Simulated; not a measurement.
# Pt12Hf4, a composed functional: a self-consistent calculation at fixed positions

Program: an electronic-structure code (development build), plane waves with its own PAW datasets. The cell matches entry 1523507 of the Crystallography Open Database, at 1.028 times its volume per atom.

## Input

Lengths are in Å, energies in eV and positions fractional. Keys for the starting density, mixing and convergence are left out.

```yaml
crystal:
  lattice:
    - [5.68769554, 0.0, 0.0]
    - [-2.84384777, 4.92568966, 0.0]
    - [0.0, 0.0, 9.29245928]
  atoms:
    - { symbol: Pt, position: [0.5, 0.0, 0.0] }
    - { symbol: Pt, position: [0.5, 0.5, 0.5] }
    - { symbol: Pt, position: [0.0, 0.5, 0.0] }
    - { symbol: Pt, position: [0.5, 0.0, 0.5] }
    - { symbol: Pt, position: [0.5, 0.5, 0.0] }
    - { symbol: Pt, position: [0.0, 0.5, 0.5] }
    - { symbol: Hf, position: [0.3333, 0.6667, 0.25] }
    - { symbol: Hf, position: [0.6666, 0.3333, 0.75] }
    - { symbol: Hf, position: [0.0, 0.0, 0.0] }
    - { symbol: Hf, position: [0.0, 0.0, 0.5] }
    - { symbol: Pt, position: [0.833, 0.666, 0.25] }
    - { symbol: Pt, position: [0.167, 0.833, 0.75] }
    - { symbol: Pt, position: [0.334, 0.167, 0.25] }
    - { symbol: Pt, position: [0.167, 0.334, 0.75] }
    - { symbol: Pt, position: [0.833, 0.167, 0.25] }
    - { symbol: Pt, position: [0.666, 0.833, 0.75] }
kpoints:
  mp_grid: { grid: [4, 4, 2], shift: [0.0, 0.0, 0.5] }
magnetization:
  spin_polarized: false
scf:
  occupations: { method: fermi_dirac }
  lower_state_search: "off"
hamiltonian:
  pseudopotentials: { kind: paw }
  xc: { exchange: { rpw86: 0.87, slater: 0.13 }, correlation: pbe }
basis:
  ecutwfc: 420
```

## Result

- Free energy: -213495.7132 eV per cell, -13343.4821 eV per atom (its zero depends on the PAW datasets)
- Energy extrapolated to zero smearing: -213495.6673 eV per cell
- Valence electrons: 320
- k-points at the start of the run: 7
- Spin: not polarised

Electrons near each atom are the smooth valence density's integral over a sphere (radii in Å: Pt 1.40, Hf 1.40). The spheres may overlap, only waves up to 11 Å⁻¹ are summed, and the values aren't ionic charges.

| Atom | Electrons |
|---|---|
| Pt 1 | 17.12 |
| Pt 2 | 17.12 |
| Pt 3 | 17.12 |
| Pt 4 | 17.12 |
| Pt 5 | 17.12 |
| Pt 6 | 17.12 |
| Hf 7 | 24.07 |
| Hf 8 | 24.07 |
| Hf 9 | 24.08 |
| Hf 10 | 24.08 |
| Pt 11 | 17.11 |
| Pt 12 | 17.11 |
| Pt 13 | 17.11 |
| Pt 14 | 17.11 |
| Pt 15 | 17.11 |
| Pt 16 | 17.11 |

Long-wave Fourier components of the smooth valence density, as its integral over the cell times exp(-iG·r), in electrons:

| h k l | d, Å | Re | Im |
|---|---|---|---|
| 0 1 0 | 4.926 | 7.01 | 0.00 |
| 1 0 0 | 4.926 | 7.00 | -0.01 |
| 1 -1 0 | 4.926 | 7.00 | -0.01 |
| 0 1 1 | 4.352 | 12.0 | 0.00 |
| 0 1 -1 | 4.352 | -12.0 | 0.00 |
| 1 0 1 | 4.352 | -12.0 | -0.01 |
| 1 0 -1 | 4.352 | 12.0 | 0.01 |
| 1 -1 1 | 4.352 | 12.0 | 0.01 |
| 1 -1 -1 | 4.352 | -12.0 | -0.01 |
| 0 1 2 | 3.380 | 20.1 | 0.00 |
| 0 1 -2 | 3.380 | 20.1 | 0.00 |
| 1 0 2 | 3.380 | 20.1 | 0.01 |
| 1 0 -2 | 3.380 | 20.1 | 0.01 |
| 1 -1 2 | 3.380 | 20.1 | 0.01 |

This state isn't known to be the ground state.
